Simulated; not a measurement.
# RhKS2, a composed functional: a self-consistent calculation at fixed positions

Program: an electronic-structure code (development build), plane waves with its own PAW datasets. The cell is a known structure type with other elements put in, then strained and with its atoms displaced. It was generated, and needn't be a real material.

## Input

Lengths are in Å, energies in eV and positions fractional. Keys for the starting density, mixing and convergence are left out.

```yaml
crystal:
  lattice:
    - [3.857512, 0.019164, 0.052022]
    - [-1.912159, 3.207588, 0.035718]
    - [0.083297, -2.015487, 6.736328]
  atoms:
    - { symbol: Rh, position: [0.470049, 0.974027, 0.497365] }
    - { symbol: K, position: [0.984746, 0.946273, 0.956069] }
    - { symbol: S, position: [0.293319, 0.461328, 0.682496] }
    - { symbol: S, position: [0.732131, 0.567272, 0.294094] }
kpoints:
  mp_grid: { grid: [5, 6, 3], shift: [0.0, 0.0, 0.0] }
magnetization:
  spin_polarized: false
scf:
  occupations: { method: fermi_dirac }
  lower_state_search: "off"
hamiltonian:
  pseudopotentials: { kind: paw }
  xc: { exchange: r2scan, correlation: pbe }
basis:
  ecutwfc: 500
```

## Result

- Free energy: -9771.9280 eV per cell, -2442.9820 eV per atom (its zero depends on the PAW datasets)
- Energy extrapolated to zero smearing: -9771.9259 eV per cell
- Valence electrons: 38
- k-points at the start of the run: 46
- Spin: not polarised

Electrons near each atom are the smooth valence density's integral over a sphere (radii in Å: Rh 1.40, K 1.40, S 1.32). The spheres may overlap, only waves up to 11 Å⁻¹ are summed, and the values aren't ionic charges.

| Atom | Electrons |
|---|---|
| Rh 1 | 16.09 |
| K 2 | 7.94 |
| S 3 | 5.45 |
| S 4 | 5.29 |

Long-wave Fourier components of the smooth valence density, as its integral over the cell times exp(-iG·r), in electrons:

| h k l | d, Å | Re | Im |
|---|---|---|---|
| 0 0 1 | 6.772 | -11.4 | 1.59 |
| 0 0 2 | 3.386 | 11.5 | 2.58 |
| 1 0 0 | 3.300 | -6.95 | -1.53 |
| 1 -1 0 | 3.249 | -3.08 | -1.53 |
| 0 1 -1 | 3.157 | -5.61 | -1.26 |
| 1 -1 1 | 3.136 | 10.7 | 0.17 |
| 1 0 -1 | 3.117 | 11.2 | 1.68 |
| 0 1 0 | 3.099 | 10.5 | 3.99 |
| 1 0 1 | 2.836 | 19.0 | 3.78 |
| 1 -1 -1 | 2.759 | 16.9 | -2.40 |
| 0 1 -2 | 2.671 | 17.6 | -0.57 |
| 0 1 1 | 2.569 | -3.21 | 0.75 |
| 1 -1 2 | 2.563 | -4.54 | 0.85 |
| 1 0 -2 | 2.519 | -2.44 | -3.88 |

This state isn't known to be the ground state.
